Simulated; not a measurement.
# VF6Cs2Tl, r2SCAN: a self-consistent calculation at fixed positions

Program: an electronic-structure code (development build), plane waves with its own PAW datasets. The cell is strained, with displaced atoms. It was generated, and needn't be a real material.

## Input

Lengths are in Å, energies in eV and positions fractional. Keys for the starting density, mixing and convergence are left out.

```yaml
crystal:
  lattice:
    - [-0.085368, 4.672018, 4.636986]
    - [4.556184, -0.061105, 4.612723]
    - [4.527195, 4.618766, -0.032116]
  atoms:
    - { symbol: V, position: [0.995408, 5.0e-06, 0.006536] }
    - { symbol: F, position: [0.802275, 0.205027, 0.191314] }
    - { symbol: F, position: [0.211748, 0.783201, 0.220713] }
    - { symbol: F, position: [0.208003, 0.791827, 0.79224] }
    - { symbol: F, position: [0.799988, 0.211197, 0.786621] }
    - { symbol: F, position: [0.233802, 0.206633, 0.775968] }
    - { symbol: F, position: [0.784655, 0.784384, 0.233351] }
    - { symbol: Cs, position: [0.26121, 0.248964, 0.244212] }
    - { symbol: Cs, position: [0.762291, 0.758104, 0.753543] }
    - { symbol: Tl, position: [0.504833, 0.495101, 0.495906] }
kpoints:
  mp_grid: { grid: [4, 4, 4], shift: [0.5, 0.5, 0.5] }
magnetization:
  spin_polarized: false
scf:
  occupations: { method: fermi_dirac, width: 0.0264 }
  lower_state_search: "off"
hamiltonian:
  pseudopotentials: { kind: paw }
  xc: r2scan
basis:
  ecutwfc: 500
```

## Result

- Free energy: -30616.4220 eV per cell, -3061.6422 eV per atom (its zero depends on the PAW datasets)
- Energy extrapolated to zero smearing: -30616.3844 eV per cell
- Valence electrons: 86
- k-points at the start of the run: 32
- Spin: not polarised

Electrons near each atom are the smooth valence density's integral over a sphere (radii in Å: V 1.40, F 0.96, Cs 1.40, Tl 1.40). The spheres may overlap, only waves up to 11 Å⁻¹ are summed, and the values aren't ionic charges.

| Atom | Electrons |
|---|---|
| V 1 | 12.99 |
| F 2 | 6.78 |
| F 3 | 6.72 |
| F 4 | 6.73 |
| F 5 | 6.73 |
| F 6 | 6.71 |
| F 7 | 6.73 |
| Cs 8 | 6.68 |
| Cs 9 | 6.68 |
| Tl 10 | 11.16 |

Long-wave Fourier components of the smooth valence density, as its integral over the cell times exp(-iG·r), in electrons:

| h k l | d, Å | Re | Im |
|---|---|---|---|
| 1 0 0 | 5.413 | 10.1 | 0.19 |
| 0 1 0 | 5.375 | 10.6 | -0.12 |
| 0 0 1 | 5.330 | 9.43 | -0.56 |
| 1 1 1 | 5.281 | 10.5 | -0.56 |
| 1 0 1 | 4.675 | 23.4 | 0.36 |
| 1 1 0 | 4.641 | 22.9 | 1.15 |
| 0 1 1 | 4.583 | 24.2 | -0.43 |
| 1 -1 0 | 3.314 | 15.2 | -0.64 |
| 0 1 -1 | 3.297 | 13.6 | -1.35 |
| 2 1 1 | 3.290 | 14.4 | 0.95 |
| 1 0 -1 | 3.281 | 14.3 | 0.54 |
| 1 2 1 | 3.241 | 14.7 | -0.79 |
| 1 1 2 | 3.233 | 14.6 | -1.71 |
| 2 0 1 | 2.833 | -1.39 | 0.80 |

This state isn't known to be the ground state.
